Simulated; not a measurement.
# Cl2O2Cr2, r2SCAN with spin-orbit coupling: a self-consistent calculation at fixed positions

Program: an electronic-structure code (development build), plane waves with its own PAW datasets. The cell is a known structure type with other elements put in, then strained and with its atoms displaced. It was generated, and needn't be a real material.

## Input

Lengths are in Å, energies in eV and positions fractional. Keys for the starting density, mixing and convergence are left out.

```yaml
crystal:
  lattice:
    - [3.508059, -0.006227, -0.005588]
    - [-0.006227, 3.53366, 0.000873]
    - [-0.009472, 0.00148, 5.998672]
  atoms:
    - { symbol: Cl, position: [0.978856, 0.550829, 0.673265] }
    - { symbol: Cl, position: [0.526471, 0.997993, 0.355691] }
    - { symbol: O, position: [0.035448, 0.99544, 0.009486] }
    - { symbol: O, position: [0.46984, 0.493921, 0.022532] }
    - { symbol: Cr, position: [0.047119, 0.510806, 0.18569], spin: 3, spin_axis: [-0.00158, 0.00025, 1.0] }
    - { symbol: Cr, position: [0.494157, 0.99415, 0.820492], spin: 3, spin_axis: [-0.00158, 0.00025, 1.0] }
kpoints:
  mp_grid: { grid: [5, 5, 3], shift: [0.5, 0.0, 0.0] }
magnetization:
  noncollinear: true
  spin_orbit: true
scf:
  occupations: { method: fermi_dirac, width: 0.0754 }
hamiltonian:
  pseudopotentials: { kind: paw_fr }
  xc: r2scan
basis:
  ecutwfc: 500
```

## Result

- Free energy: -10068.8127 eV per cell, -1678.1355 eV per atom (its zero depends on the PAW datasets)
- Energy extrapolated to zero smearing: -10068.7912 eV per cell
- Valence electrons: 54
- k-points at the start of the run: 75
- Spin: spinor wavefunctions
- Total spin moment of the cell: about (0.0, 0.0, 6.0) μB

Electrons near each atom are the smooth valence density's integral over a sphere (radii in Å: Cl 1.28, O 0.95, Cr 1.40). The spheres may overlap, only waves up to 11 Å⁻¹ are summed, and the values aren't ionic charges. The spin moments are the program's own, under a smooth weight round each atom that overlaps its neighbours', so an atom can show some of a neighbour's spin and they needn't add up to the total.

| Atom | Electrons | Spin moment (x, y, z), μB |
|---|---|---|
| Cl 1 | 6.37 | 0.00, 0.00, 0.06 |
| Cl 2 | 6.35 | 0.00, 0.00, 0.04 |
| O 3 | 5.71 | 0.00, 0.00, 0.12 |
| O 4 | 5.75 | 0.00, 0.00, 0.19 |
| Cr 5 | 13.67 | -0.01, 0.00, 2.77 |
| Cr 6 | 13.26 | -0.01, 0.00, 2.96 |

Long-wave Fourier components of the smooth valence density, as its integral over the cell times exp(-iG·r), in electrons:

| h k l | d, Å | Re | Im |
|---|---|---|---|
| 0 0 1 | 5.999 | 14.9 | -0.74 |
| 0 1 0 | 3.534 | 0.26 | 2.44 |
| 1 0 0 | 3.508 | -0.47 | -4.07 |
| 0 1 1 | 3.045 | -1.00 | 11.3 |
| 0 1 -1 | 3.044 | 0.46 | -11.7 |
| 1 0 -1 | 3.032 | 2.40 | 6.69 |
| 1 0 1 | 3.024 | -2.29 | -13.9 |
| 0 0 2 | 2.999 | -6.28 | -0.78 |
| 1 -1 0 | 2.494 | -13.3 | 0.83 |
| 1 1 0 | 2.485 | -13.2 | 3.30 |
| 1 -1 -1 | 2.305 | 0.24 | 1.38 |
| 1 -1 1 | 2.301 | 5.73 | -0.30 |
| 1 1 -1 | 2.297 | 0.15 | 1.80 |
| 1 1 1 | 2.294 | 6.19 | -0.69 |

This state isn't known to be the ground state.
